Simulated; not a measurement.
# Bi4Cu4S8, LDA: a self-consistent calculation at fixed positions

Program: an electronic-structure code (development build), plane waves with its own PAW datasets. The cell is a slab in vacuum. It was generated, and needn't be a real material.

## Input

Lengths are in Å, energies in eV and positions fractional. Keys for the starting density, mixing and convergence are left out.

```yaml
crystal:
  lattice:
    - [5.964431, 0.0, 0.0]
    - [-0.146888, 14.902921, 0.0]
    - [0.0, 0.0, 19.10886196]
  atoms:
    - { symbol: Bi, position: [0.240299, 0.04243, 0.46280318] }
    - { symbol: Bi, position: [0.284235, 0.543103, 0.46094] }
    - { symbol: Bi, position: [0.735338, 0.388952, 0.53609726] }
    - { symbol: Bi, position: [0.791723, 0.891553, 0.53755211] }
    - { symbol: Cu, position: [0.256051, 0.819617, 0.41471476] }
    - { symbol: Cu, position: [0.24529, 0.319929, 0.41402691] }
    - { symbol: Cu, position: [0.76618, 0.611841, 0.5854511] }
    - { symbol: Cu, position: [0.765621, 0.11292, 0.58486596] }
    - { symbol: S, position: [0.874638, 0.820336, 0.41317151] }
    - { symbol: S, position: [0.625536, 0.320607, 0.41435947] }
    - { symbol: S, position: [0.401026, 0.61205, 0.58480029] }
    - { symbol: S, position: [0.148857, 0.110876, 0.58682849] }
    - { symbol: S, position: [0.637891, 0.076253, 0.46880529] }
    - { symbol: S, position: [0.891038, 0.571784, 0.46830266] }
    - { symbol: S, position: [0.133568, 0.356934, 0.53018608] }
    - { symbol: S, position: [0.388466, 0.857351, 0.53067356] }
kpoints:
  mp_grid: { grid: [3, 2, 1], shift: [0.5, 0.0, 0.0] }
magnetization:
  spin_polarized: false
scf:
  occupations: { method: fermi_dirac }
hamiltonian:
  pseudopotentials: { kind: paw }
  xc: lda
basis:
  ecutwfc: 420
```

## Result

- Free energy: -81513.7801 eV per cell, -5094.6113 eV per atom (its zero depends on the PAW datasets)
- Energy extrapolated to zero smearing: -81513.7020 eV per cell
- Valence electrons: 184
- k-points at the start of the run: 4
- Spin: not polarised

Electrons near each atom are the smooth valence density's integral over a sphere (radii in Å: Bi 1.40, Cu 1.40, S 1.32). The spheres may overlap, only waves up to 11 Å⁻¹ are summed, and the values aren't ionic charges.

| Atom | Electrons |
|---|---|
| Bi 1 | 12.73 |
| Bi 2 | 12.74 |
| Bi 3 | 12.73 |
| Bi 4 | 12.71 |
| Cu 5 | 18.25 |
| Cu 6 | 18.27 |
| Cu 7 | 18.33 |
| Cu 8 | 18.24 |
| S 9 | 5.11 |
| S 10 | 5.13 |
| S 11 | 5.16 |
| S 12 | 5.11 |
| S 13 | 5.23 |
| S 14 | 5.25 |
| S 15 | 5.23 |
| S 16 | 5.21 |

Long-wave Fourier components of the smooth valence density, as its integral over the cell times exp(-iG·r), in electrons:

| h k l | d, Å | Re | Im |
|---|---|---|---|
| 0 0 1 | 19.109 | -165 | -0.43 |
| 0 1 0 | 14.903 | 0.01 | -0.32 |
| 0 1 1 | 11.752 | -0.04 | 0.65 |
| 0 1 -1 | 11.752 | -0.05 | -0.01 |
| 0 0 2 | 9.554 | 116 | 0.67 |
| 0 1 2 | 8.043 | 0.10 | -0.89 |
| 0 1 -2 | 8.043 | 0.15 | 0.25 |
| 0 2 0 | 7.452 | 9.29 | 4.07 |
| 0 2 1 | 6.942 | 17.9 | 8.23 |
| 0 2 -1 | 6.942 | -40.3 | -18.1 |
| 0 0 3 | 6.370 | -51.6 | -0.62 |
| 1 0 0 | 5.964 | 2.57 | -0.15 |
| 0 2 2 | 5.876 | -30.3 | -13.8 |
| 0 2 -2 | 5.876 | 62.2 | 28.0 |

This state isn't known to be the ground state.
